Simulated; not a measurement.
# Ta2H8, PBE: a self-consistent calculation at fixed positions

Program: an electronic-structure code (development build), plane waves with its own PAW datasets. The cell is a known structure type with other elements put in, at an estimated volume. It was generated, and needn't be a real material.

## Input

Lengths are in Å, energies in eV and positions fractional. Keys for the starting density, mixing and convergence are left out.

```yaml
crystal:
  lattice:
    - [4.228779, 0.0, 0.0]
    - [0.0, 4.228779, 0.0]
    - [0.0, 0.0, 4.420288]
  atoms:
    - { symbol: Ta, position: [0.0, 0.0, 0.2245] }
    - { symbol: Ta, position: [0.0, 0.0, 0.7245] }
    - { symbol: H, position: [0.144, 0.328, 0.0] }
    - { symbol: H, position: [0.672, 0.144, 0.0] }
    - { symbol: H, position: [0.856, 0.672, 0.0] }
    - { symbol: H, position: [0.328, 0.856, 0.0] }
    - { symbol: H, position: [0.856, 0.328, 0.5] }
    - { symbol: H, position: [0.328, 0.144, 0.5] }
    - { symbol: H, position: [0.144, 0.672, 0.5] }
    - { symbol: H, position: [0.672, 0.856, 0.5] }
kpoints:
  mp_grid: { grid: [4, 4, 4], shift: [0.5, 0.5, 0.0] }
magnetization:
  spin_polarized: false
scf:
  occupations: { method: fermi_dirac }
  lower_state_search: "off"
hamiltonian:
  pseudopotentials: { kind: paw }
  xc: pbe
basis:
  ecutwfc: 420
```

## Result

- Free energy: -19985.5502 eV per cell, -1998.5550 eV per atom (its zero depends on the PAW datasets)
- Energy extrapolated to zero smearing: -19985.5179 eV per cell
- Valence electrons: 34
- k-points at the start of the run: 9
- Spin: not polarised

Electrons near each atom are the smooth valence density's integral over a sphere (radii in Å: Ta 1.40, H 0.66). The spheres may overlap, only waves up to 11 Å⁻¹ are summed, and the values aren't ionic charges.

| Atom | Electrons |
|---|---|
| Ta 1 | 12.36 |
| Ta 2 | 12.36 |
| H 3 | 0.72 |
| H 4 | 0.72 |
| H 5 | 0.72 |
| H 6 | 0.72 |
| H 7 | 0.72 |
| H 8 | 0.72 |
| H 9 | 0.72 |
| H 10 | 0.72 |

Long-wave Fourier components of the smooth valence density, as its integral over the cell times exp(-iG·r), in electrons:

| h k l | d, Å | Re | Im |
|---|---|---|---|
| 0 1 0 | 4.229 | 18.5 | 0.00 |
| 1 0 0 | 4.229 | 18.5 | 0.00 |
| 1 1 0 | 2.990 | 11.8 | 0.00 |
| 1 -1 0 | 2.990 | 11.8 | 0.00 |
| 0 0 2 | 2.210 | -3.13 | -2.57 |
| 0 2 0 | 2.114 | 6.36 | 0.00 |
| 2 0 0 | 2.114 | 6.36 | 0.00 |
| 0 1 2 | 1.959 | -5.59 | -2.02 |
| 0 1 -2 | 1.959 | -5.59 | 2.02 |
| 1 0 2 | 1.959 | -5.59 | -2.02 |
| 1 0 -2 | 1.959 | -5.59 | 2.02 |
| 1 2 0 | 1.891 | 5.85 | 0.00 |
| 1 -2 0 | 1.891 | 5.85 | 0.00 |
| 2 1 0 | 1.891 | 5.85 | 0.00 |

This state isn't known to be the ground state.
